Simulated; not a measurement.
# KPtAs3, r2SCAN: a self-consistent calculation at fixed positions

Program: an electronic-structure code (development build), plane waves with its own PAW datasets. The cell is a known structure type with other elements put in, at an estimated volume. It was generated, and needn't be a real material.

## Input

Lengths are in Å, energies in eV and positions fractional. Keys for the starting density, mixing and convergence are left out.

```yaml
crystal:
  lattice:
    - [0.0, 4.764196, 0.0]
    - [4.764196, 0.0, 0.0]
    - [2.382098, 2.382098, -5.341973]
  atoms:
    - { symbol: K, position: [0.0, 0.0, 0.0] }
    - { symbol: Pt, position: [0.6479, 0.6479, 0.7042] }
    - { symbol: As, position: [0.4004, 0.4004, 0.1992] }
    - { symbol: As, position: [0.7537, 0.2537, 0.4926] }
    - { symbol: As, position: [0.2537, 0.7537, 0.4926] }
kpoints:
  mp_grid: { grid: [4, 4, 4], shift: [0.0, 0.0, 0.5] }
magnetization:
  spin_polarized: false
scf:
  occupations: { method: fermi_dirac }
  lower_state_search: "off"
hamiltonian:
  pseudopotentials: { kind: paw }
  xc: r2scan
basis:
  ecutwfc: 500
```

## Result

- Free energy: -28674.3713 eV per cell, -5734.8743 eV per atom (its zero depends on the PAW datasets)
- Energy extrapolated to zero smearing: -28674.3499 eV per cell
- Valence electrons: 72
- k-points at the start of the run: 11
- Spin: not polarised

Electrons near each atom are the smooth valence density's integral over a sphere (radii in Å: K 1.40, Pt 1.40, As 1.40). The spheres may overlap, only waves up to 11 Å⁻¹ are summed, and the values aren't ionic charges.

| Atom | Electrons |
|---|---|
| K 1 | 7.82 |
| Pt 2 | 16.94 |
| As 3 | 13.82 |
| As 4 | 13.85 |
| As 5 | 13.85 |

Long-wave Fourier components of the smooth valence density, as its integral over the cell times exp(-iG·r), in electrons:

| h k l | d, Å | Re | Im |
|---|---|---|---|
| 0 0 1 | 5.342 | -19.0 | 1.10 |
| 0 1 0 | 4.351 | -11.7 | 4.16 |
| 0 1 1 | 4.351 | -11.7 | -4.16 |
| 1 0 0 | 4.351 | -11.7 | 4.16 |
| 1 0 1 | 4.351 | -11.7 | -4.16 |
| 1 1 1 | 3.369 | 6.71 | 0.00 |
| 1 -1 0 | 3.369 | 6.71 | 0.00 |
| 0 1 2 | 2.852 | 17.4 | 5.67 |
| 0 1 -1 | 2.852 | 17.4 | -5.67 |
| 1 0 2 | 2.852 | 17.4 | 5.67 |
| 1 0 -1 | 2.852 | 17.4 | -5.67 |
| 1 1 0 | 2.849 | 24.2 | -1.63 |
| 1 1 2 | 2.849 | 24.2 | 1.63 |
| 1 -1 1 | 2.849 | 24.2 | 1.63 |

This state isn't known to be the ground state.
